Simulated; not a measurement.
# Bi4S4Cl4, r2SCAN: a self-consistent calculation at fixed positions

Program: an electronic-structure code (development build), plane waves with its own PAW datasets. The cell is a known structure type with other elements put in, at an estimated volume, with no exact symmetry. It was generated, and needn't be a real material.

## Input

Lengths are in Å, energies in eV and positions fractional. Keys for the starting density, mixing and convergence are left out.

```yaml
crystal:
  lattice:
    - [8.05699359, 0.00211061, -0.06429988]
    - [0.00255265, 9.70996875, -0.05065155]
    - [-0.03214994, -0.02093943, 3.97541047]
  atoms:
    - { symbol: Bi, position: [0.18087, 0.128271, 0.255377] }
    - { symbol: Bi, position: [0.869738, 0.83518, 0.847339] }
    - { symbol: Bi, position: [0.656531, 0.372461, 0.261393] }
    - { symbol: Bi, position: [0.342013, 0.643131, 0.847039] }
    - { symbol: S, position: [0.817632, 0.015403, 0.328137] }
    - { symbol: S, position: [0.206727, 0.962388, 0.710062] }
    - { symbol: S, position: [0.338138, 0.480538, 0.251224] }
    - { symbol: S, position: [0.76013, 0.521804, 0.728407] }
    - { symbol: Cl, position: [0.462814, 0.803445, 0.30279] }
    - { symbol: Cl, position: [0.53524, 0.157608, 0.675115] }
    - { symbol: Cl, position: [0.992453, 0.684178, 0.275394] }
    - { symbol: Cl, position: [0.01681, 0.338716, 0.769805] }
kpoints:
  mp_grid: { grid: [3, 2, 5], shift: [0.5, 0.5, 0.5] }
magnetization:
  spin_polarized: false
scf:
  occupations: { method: fermi_dirac }
  lower_state_search: "off"
hamiltonian:
  pseudopotentials: { kind: paw }
  xc: r2scan
basis:
  ecutwfc: 500
```

## Result

- Free energy: -57606.2514 eV per cell, -4800.5209 eV per atom (its zero depends on the PAW datasets)
- Energy extrapolated to zero smearing: -57606.2493 eV per cell
- Valence electrons: 112
- k-points at the start of the run: 15
- Spin: not polarised

Electrons near each atom are the smooth valence density's integral over a sphere (radii in Å: Bi 1.40, S 1.32, Cl 1.28). The spheres may overlap, only waves up to 11 Å⁻¹ are summed, and the values aren't ionic charges.

| Atom | Electrons |
|---|---|
| Bi 1 | 12.59 |
| Bi 2 | 12.67 |
| Bi 3 | 12.63 |
| Bi 4 | 12.79 |
| S 5 | 5.22 |
| S 6 | 5.34 |
| S 7 | 5.48 |
| S 8 | 5.31 |
| Cl 9 | 6.24 |
| Cl 10 | 6.17 |
| Cl 11 | 6.29 |
| Cl 12 | 6.17 |

Long-wave Fourier components of the smooth valence density, as its integral over the cell times exp(-iG·r), in electrons:

| h k l | d, Å | Re | Im |
|---|---|---|---|
| 0 1 0 | 9.710 | -1.98 | 4.71 |
| 1 0 0 | 8.056 | 1.53 | -2.29 |
| 1 1 0 | 6.201 | 13.5 | -0.82 |
| 1 -1 0 | 6.199 | 10.2 | -7.60 |
| 0 2 0 | 4.855 | -4.30 | -0.74 |
| 1 2 0 | 4.159 | -27.1 | 3.33 |
| 1 -2 0 | 4.157 | 24.8 | -3.85 |
| 2 0 0 | 4.028 | -8.10 | 6.63 |
| 0 0 1 | 3.975 | 3.19 | -3.39 |
| 2 1 0 | 3.721 | -30.6 | 1.21 |
| 2 -1 0 | 3.720 | 29.8 | -5.58 |
| 0 1 -1 | 3.692 | 9.01 | 8.89 |
| 0 1 1 | 3.665 | -16.8 | 8.12 |
| 1 0 -1 | 3.587 | 4.54 | -6.24 |

This state isn't known to be the ground state.
